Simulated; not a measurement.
# Cu2O4Ga2, r2SCAN: a self-consistent calculation at fixed positions

Program: an electronic-structure code (development build), plane waves with its own PAW datasets. The cell matches entry 1531589 of the Crystallography Open Database, at 0.987 times its volume per atom.

## Input

Lengths are in Å, energies in eV and positions fractional. Keys for the starting density, mixing and convergence are left out.

```yaml
crystal:
  lattice:
    - [2.99834679, 0.0, 0.0]
    - [-1.49917339, 2.59664201, 0.0]
    - [0.0, 0.0, 11.39282157]
  atoms:
    - { symbol: Cu, position: [0.3333, 0.6667, 0.25] }
    - { symbol: Cu, position: [0.6666, 0.3333, 0.75] }
    - { symbol: O, position: [0.3333, 0.6667, 0.0882] }
    - { symbol: O, position: [0.6666, 0.3333, 0.5882] }
    - { symbol: O, position: [0.3333, 0.6667, 0.4118] }
    - { symbol: O, position: [0.6667, 0.3334, 0.9118] }
    - { symbol: Ga, position: [0.0, 0.0, 0.0] }
    - { symbol: Ga, position: [0.0, 0.0, 0.5] }
kpoints:
  mp_grid: { grid: [7, 7, 2], shift: [0.0, 0.0, 0.5] }
magnetization:
  spin_polarized: true
scf:
  occupations: { method: fermi_dirac }
hamiltonian:
  pseudopotentials: { kind: paw }
  xc: r2scan
basis:
  ecutwfc: 500
```

## Result

- Free energy: -23118.9980 eV per cell, -2889.8747 eV per atom (its zero depends on the PAW datasets)
- Energy extrapolated to zero smearing: -23118.9979 eV per cell
- Valence electrons: 88
- k-points at the start of the run: 49
- Spin: collinear, with every site's spin moment under 0.01 μB

Electrons near each atom are the smooth valence density's integral over a sphere (radii in Å: Cu 1.40, O 0.95, Ga 1.40). The spheres may overlap, only waves up to 11 Å⁻¹ are summed, and the values aren't ionic charges.

| Atom | Electrons |
|---|---|
| Cu 1 | 18.92 |
| Cu 2 | 18.92 |
| O 3 | 5.79 |
| O 4 | 5.79 |
| O 5 | 5.79 |
| O 6 | 5.79 |
| Ga 7 | 12.74 |
| Ga 8 | 12.74 |

Long-wave Fourier components of the smooth valence density, as the integral over the cell of the density times exp(-iG·r), in electrons:

| h k l | d, Å | Re | Im |
|---|---|---|---|
| 0 0 2 | 5.696 | -2.21 | 0.00 |
| 0 0 4 | 2.848 | 35.6 | 0.00 |
| 1 0 0 | 2.597 | -5.02 | -0.01 |
| 1 -1 0 | 2.597 | -5.03 | -0.01 |
| 0 1 0 | 2.597 | -5.02 | 0.00 |
| 1 0 1 | 2.532 | -30.3 | -0.01 |
| 1 0 -1 | 2.532 | 30.3 | 0.01 |
| 1 -1 1 | 2.532 | 30.3 | 0.01 |
| 1 -1 -1 | 2.532 | -30.3 | -0.01 |
| 0 1 1 | 2.532 | 30.3 | 0.00 |
| 0 1 -1 | 2.532 | -30.3 | 0.00 |
| 1 0 2 | 2.363 | 25.2 | 0.01 |
| 1 0 -2 | 2.363 | 25.2 | 0.00 |
| 1 -1 2 | 2.363 | 25.2 | 0.00 |

This state isn't known to be the ground state.
